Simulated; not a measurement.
# Rb4Si4H8, PBEsol: a self-consistent calculation at fixed positions

Program: an electronic-structure code (development build), plane waves with its own PAW datasets. The cell is a known structure type with other elements put in, at an estimated volume, with no exact symmetry. It was generated, and needn't be a real material.

## Input

Lengths are in Å, energies in eV and positions fractional. Keys for the starting density, mixing and convergence are left out.

```yaml
crystal:
  lattice:
    - [7.31503529, -0.00117381, -0.00686042]
    - [-0.00070569, 4.35292756, -0.00278467]
    - [-0.00878604, -0.00592819, 9.27567735]
  atoms:
    - { symbol: Rb, position: [0.386369, 0.261795, 0.167496] }
    - { symbol: Rb, position: [0.105551, 0.73047, 0.673548] }
    - { symbol: Rb, position: [0.89013, 0.247851, 0.324563] }
    - { symbol: Rb, position: [0.611239, 0.762715, 0.833105] }
    - { symbol: Si, position: [0.438947, 0.25772, 0.526024] }
    - { symbol: Si, position: [0.056415, 0.754206, 0.033258] }
    - { symbol: Si, position: [0.930995, 0.247422, 0.958566] }
    - { symbol: Si, position: [0.569395, 0.75163, 0.474999] }
    - { symbol: H, position: [0.207848, 0.246718, 0.488394] }
    - { symbol: H, position: [0.281694, 0.762239, 0.983346] }
    - { symbol: H, position: [0.708976, 0.224702, 0.022883] }
    - { symbol: H, position: [0.781266, 0.751563, 0.520972] }
    - { symbol: H, position: [0.116066, 0.753538, 0.201205] }
    - { symbol: H, position: [0.401762, 0.239577, 0.694545] }
    - { symbol: H, position: [0.601226, 0.7551, 0.295503] }
    - { symbol: H, position: [0.908743, 0.24739, 0.780668] }
kpoints:
  mp_grid: { grid: [3, 4, 2], shift: [0.0, 0.0, 0.5] }
magnetization:
  spin_polarized: false
scf:
  occupations: { method: fermi_dirac }
hamiltonian:
  pseudopotentials: { kind: paw }
  xc: pbesol
basis:
  ecutwfc: 420
```

## Result

- Free energy: -15477.6982 eV per cell, -967.3561 eV per atom (its zero depends on the PAW datasets)
- Energy extrapolated to zero smearing: -15477.5786 eV per cell
- Valence electrons: 60
- k-points at the start of the run: 12
- Spin: not polarised

Electrons near each atom are the smooth valence density's integral over a sphere (radii in Å: Rb 1.40, Si 1.40, H 0.66). The spheres may overlap, only waves up to 11 Å⁻¹ are summed, and the values aren't ionic charges.

| Atom | Electrons |
|---|---|
| Rb 1 | 7.48 |
| Rb 2 | 7.48 |
| Rb 3 | 7.48 |
| Rb 4 | 7.48 |
| Si 5 | 3.49 |
| Si 6 | 3.44 |
| Si 7 | 3.40 |
| Si 8 | 3.50 |
| H 9 | 0.62 |
| H 10 | 0.63 |
| H 11 | 0.62 |
| H 12 | 0.66 |
| H 13 | 0.66 |
| H 14 | 0.67 |
| H 15 | 0.63 |
| H 16 | 0.63 |

Long-wave Fourier components of the smooth valence density, as its integral over the cell times exp(-iG·r), in electrons:

| h k l | d, Å | Re | Im |
|---|---|---|---|
| 0 0 1 | 9.276 | 0.42 | 0.16 |
| 1 0 0 | 7.315 | 0.32 | 0.38 |
| 1 0 -1 | 5.749 | 0.28 | -0.34 |
| 1 0 1 | 5.739 | -0.21 | 0.20 |
| 0 0 2 | 4.638 | -4.22 | -0.38 |
| 0 1 0 | 4.353 | -0.25 | -0.06 |
| 0 1 -1 | 3.942 | 15.6 | 0.17 |
| 0 1 1 | 3.939 | -14.4 | 0.28 |
| 1 0 -2 | 3.920 | 12.0 | 0.09 |
| 1 0 2 | 3.914 | -14.0 | 0.01 |
| 1 -1 0 | 3.741 | -0.14 | 1.05 |
| 1 1 0 | 3.740 | -0.72 | 1.03 |
| 2 0 0 | 3.658 | 6.55 | -0.13 |
| 1 1 -1 | 3.471 | 0.17 | 1.24 |

This state isn't known to be the ground state.
